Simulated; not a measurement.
# S2PtRb2, PBEsol: a self-consistent calculation at fixed positions

Program: an electronic-structure code (development build), plane waves with its own PAW datasets. The cell is strained, with displaced atoms. It was generated, and needn't be a real material.

## Input

Lengths are in Å, energies in eV and positions fractional. Keys for the starting density, mixing and convergence are left out.

```yaml
crystal:
  lattice:
    - [-0.00079, -0.001556, 3.601354]
    - [4.876957, -3.634, 1.801173]
    - [4.859097, 3.608888, -1.803314]
  atoms:
    - { symbol: S, position: [0.691272, 0.819581, 0.179469] }
    - { symbol: S, position: [0.271828, 0.238184, 0.827685] }
    - { symbol: Pt, position: [0.023753, 0.997149, 0.005547] }
    - { symbol: Rb, position: [0.475318, 0.702725, 0.6804] }
    - { symbol: Rb, position: [0.493589, 0.323074, 0.31143] }
kpoints:
  mp_grid: { grid: [6, 3, 3], shift: [0.0, 0.5, 0.5] }
magnetization:
  spin_polarized: false
scf:
  occupations: { method: cold, width: 0.2875 }
  lower_state_search: "off"
hamiltonian:
  pseudopotentials: { kind: paw }
  xc: pbesol
basis:
  ecutwfc: 420
```

## Result

- Free energy: -20591.7418 eV per cell, -4118.3484 eV per atom (its zero depends on the PAW datasets)
- Energy extrapolated to zero smearing: -20591.7418 eV per cell
- Valence electrons: 48
- k-points at the start of the run: 28
- Spin: not polarised

Electrons near each atom are the smooth valence density's integral over a sphere (radii in Å: S 1.32, Pt 1.40, Rb 1.40). The spheres may overlap, only waves up to 11 Å⁻¹ are summed, and the values aren't ionic charges.

| Atom | Electrons |
|---|---|
| S 1 | 5.73 |
| S 2 | 5.48 |
| Pt 3 | 17.44 |
| Rb 4 | 7.48 |
| Rb 5 | 7.48 |

Long-wave Fourier components of the smooth valence density, as the integral over the cell of the density times exp(-iG·r), in electrons:

| h k l | d, Å | Re | Im |
|---|---|---|---|
| 0 1 0 | 5.825 | 12.8 | 0.25 |
| 0 0 1 | 5.796 | 14.4 | -0.78 |
| 0 1 1 | 4.868 | 14.2 | -1.50 |
| 0 1 -1 | 3.621 | 17.5 | 0.40 |
| 1 0 -1 | 3.378 | 9.01 | -2.04 |
| 1 1 0 | 3.377 | 9.52 | -1.07 |
| 1 1 -1 | 3.226 | -0.15 | -0.92 |
| 1 0 0 | 3.224 | 1.06 | -2.76 |
| 0 2 1 | 2.967 | 18.2 | -1.11 |
| 0 1 2 | 2.956 | 21.0 | -1.49 |
| 0 2 0 | 2.912 | 0.66 | 2.88 |
| 0 0 2 | 2.898 | 2.06 | -0.88 |
| 1 2 0 | 2.691 | 13.6 | -1.17 |
| 1 -1 -1 | 2.691 | 14.8 | -0.50 |

This state isn't known to be the ground state.
